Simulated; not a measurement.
# KF6IrRb2, B3LYP: a self-consistent calculation at fixed positions

Program: an electronic-structure code (development build), plane waves with its own PAW datasets. The cell is a known structure type with other elements put in, at an estimated volume. It was generated, and needn't be a real material.

## Input

Lengths are in Å, energies in eV and positions fractional. Keys for the starting density, mixing and convergence are left out.

```yaml
crystal:
  lattice:
    - [0.0, 4.429734, 4.429734]
    - [4.429734, 0.0, 4.429734]
    - [4.429734, 4.429734, 0.0]
  atoms:
    - { symbol: K, position: [0.5, 0.5, 0.5] }
    - { symbol: F, position: [0.776, 0.224, 0.224] }
    - { symbol: F, position: [0.224, 0.776, 0.224] }
    - { symbol: F, position: [0.224, 0.776, 0.776] }
    - { symbol: F, position: [0.776, 0.224, 0.776] }
    - { symbol: F, position: [0.224, 0.224, 0.776] }
    - { symbol: F, position: [0.776, 0.776, 0.224] }
    - { symbol: Ir, position: [0.0, 0.0, 0.0] }
    - { symbol: Rb, position: [0.25, 0.25, 0.25] }
    - { symbol: Rb, position: [0.75, 0.75, 0.75] }
kpoints:
  mp_grid: { grid: [2, 2, 2], shift: [0, 0, 0] }
magnetization:
  spin_polarized: false
scf:
  occupations: { method: fermi_dirac }
hamiltonian:
  pseudopotentials: { kind: paw }
  xc: b3lyp
basis:
  ecutwfc: 420
```

## Result

The hybrid ran on the mesh above. Its free energy and density were then corrected to a 4×4×4 mesh, by adding the change that a BLYP run showed between the two meshes.

- Free energy: -24923.3149 eV per cell, -2492.3315 eV per atom (its zero depends on the PAW datasets)
- Valence electrons: 86
- k-points at the start of the run: 3
- Spin: not polarised

Electrons near each atom are the smooth valence density's integral over a sphere (radii in Å: K 1.40, F 0.96, Ir 1.40, Rb 1.40). The spheres may overlap, only waves up to 11 Å⁻¹ are summed, and the values aren't ionic charges.

| Atom | Electrons |
|---|---|
| K 1 | 7.96 |
| F 2 | 6.76 |
| F 3 | 6.76 |
| F 4 | 6.76 |
| F 5 | 6.76 |
| F 6 | 6.76 |
| F 7 | 6.76 |
| Ir 8 | 16.38 |
| Rb 9 | 7.43 |
| Rb 10 | 7.43 |

Long-wave Fourier components of the smooth valence density, as its integral over the cell times exp(-iG·r), in electrons:

| h k l | d, Å | Re | Im |
|---|---|---|---|
| 0 0 1 | 5.115 | 13.0 | 0.00 |
| 0 1 0 | 5.115 | 13.0 | 0.00 |
| 1 0 0 | 5.115 | 13.0 | 0.00 |
| 1 1 1 | 5.115 | 13.0 | 0.00 |
| 0 1 1 | 4.430 | 20.9 | 0.00 |
| 1 0 1 | 4.430 | 20.9 | 0.00 |
| 1 1 0 | 4.430 | 20.9 | 0.00 |
| 0 1 -1 | 3.132 | 14.1 | 0.00 |
| 1 0 -1 | 3.132 | 14.1 | 0.00 |
| 1 1 2 | 3.132 | 14.1 | 0.00 |
| 1 2 1 | 3.132 | 14.1 | 0.00 |
| 1 -1 0 | 3.132 | 14.1 | 0.00 |
| 2 1 1 | 3.132 | 14.1 | 0.00 |
| 1 1 -1 | 2.671 | 2.69 | 0.00 |

This state isn't known to be the ground state.
